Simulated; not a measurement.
# Sb2I6, r2SCAN: a self-consistent calculation at fixed positions

Program: an electronic-structure code (development build), plane waves with its own PAW datasets. The cell matches entry 8104286 of the Crystallography Open Database, at 0.962 times its volume per atom.

## Input

Lengths are in Å, energies in eV and positions fractional. Keys for the starting density, mixing and convergence are left out.

```yaml
crystal:
  lattice:
    - [3.69154575, 2.13131492, 6.87641203]
    - [-3.69154575, 2.13131492, 6.87641203]
    - [0.0, -4.26262985, 6.87641203]
  atoms:
    - { symbol: Sb, position: [0.182, 0.182, 0.182] }
    - { symbol: Sb, position: [0.818, 0.818, 0.818] }
    - { symbol: I, position: [0.422, 0.0785, 0.741] }
    - { symbol: I, position: [0.741, 0.422, 0.0785] }
    - { symbol: I, position: [0.0785, 0.741, 0.422] }
    - { symbol: I, position: [0.578, 0.9215, 0.259] }
    - { symbol: I, position: [0.259, 0.578, 0.9215] }
    - { symbol: I, position: [0.9215, 0.259, 0.578] }
kpoints:
  mp_grid: { grid: [3, 3, 3], shift: [0.5, 0.5, 0.5] }
magnetization:
  spin_polarized: false
scf:
  occupations: { method: fermi_dirac }
  lower_state_search: "off"
hamiltonian:
  pseudopotentials: { kind: paw }
  xc: r2scan
basis:
  ecutwfc: 500
```

## Result

- Free energy: -58169.2911 eV per cell, -7271.1614 eV per atom (its zero depends on the PAW datasets)
- Energy extrapolated to zero smearing: -58169.2911 eV per cell
- Valence electrons: 132
- k-points at the start of the run: 6
- Spin: not polarised

Electrons near each atom are the smooth valence density's integral over a sphere (radii in Å: Sb 1.40, I 1.40). The spheres may overlap, only waves up to 11 Å⁻¹ are summed, and the values aren't ionic charges.

| Atom | Electrons |
|---|---|
| Sb 1 | 12.87 |
| Sb 2 | 12.87 |
| I 3 | 15.08 |
| I 4 | 15.08 |
| I 5 | 15.08 |
| I 6 | 15.08 |
| I 7 | 15.08 |
| I 8 | 15.08 |

Long-wave Fourier components of the smooth valence density, as its integral over the cell times exp(-iG·r), in electrons:

| h k l | d, Å | Re | Im |
|---|---|---|---|
| 1 1 1 | 6.876 | -20.3 | 0.00 |
| 0 0 1 | 6.107 | 8.77 | 0.00 |
| 0 1 0 | 6.107 | 8.77 | 0.00 |
| 1 0 0 | 6.107 | 8.77 | 0.00 |
| 1 1 0 | 5.434 | -17.6 | 0.00 |
| 0 1 1 | 5.434 | -17.6 | 0.00 |
| 1 0 1 | 5.434 | -17.6 | 0.00 |
| 1 2 1 | 4.014 | -1.61 | 0.00 |
| 1 1 2 | 4.014 | -1.61 | 0.00 |
| 2 1 1 | 4.014 | -1.61 | 0.00 |
| 0 1 -1 | 3.692 | -15.0 | 0.00 |
| 1 0 -1 | 3.692 | -15.0 | 0.00 |
| 1 -1 0 | 3.692 | -15.0 | 0.00 |
| 1 2 2 | 3.467 | 17.5 | 0.00 |

This state isn't known to be the ground state.
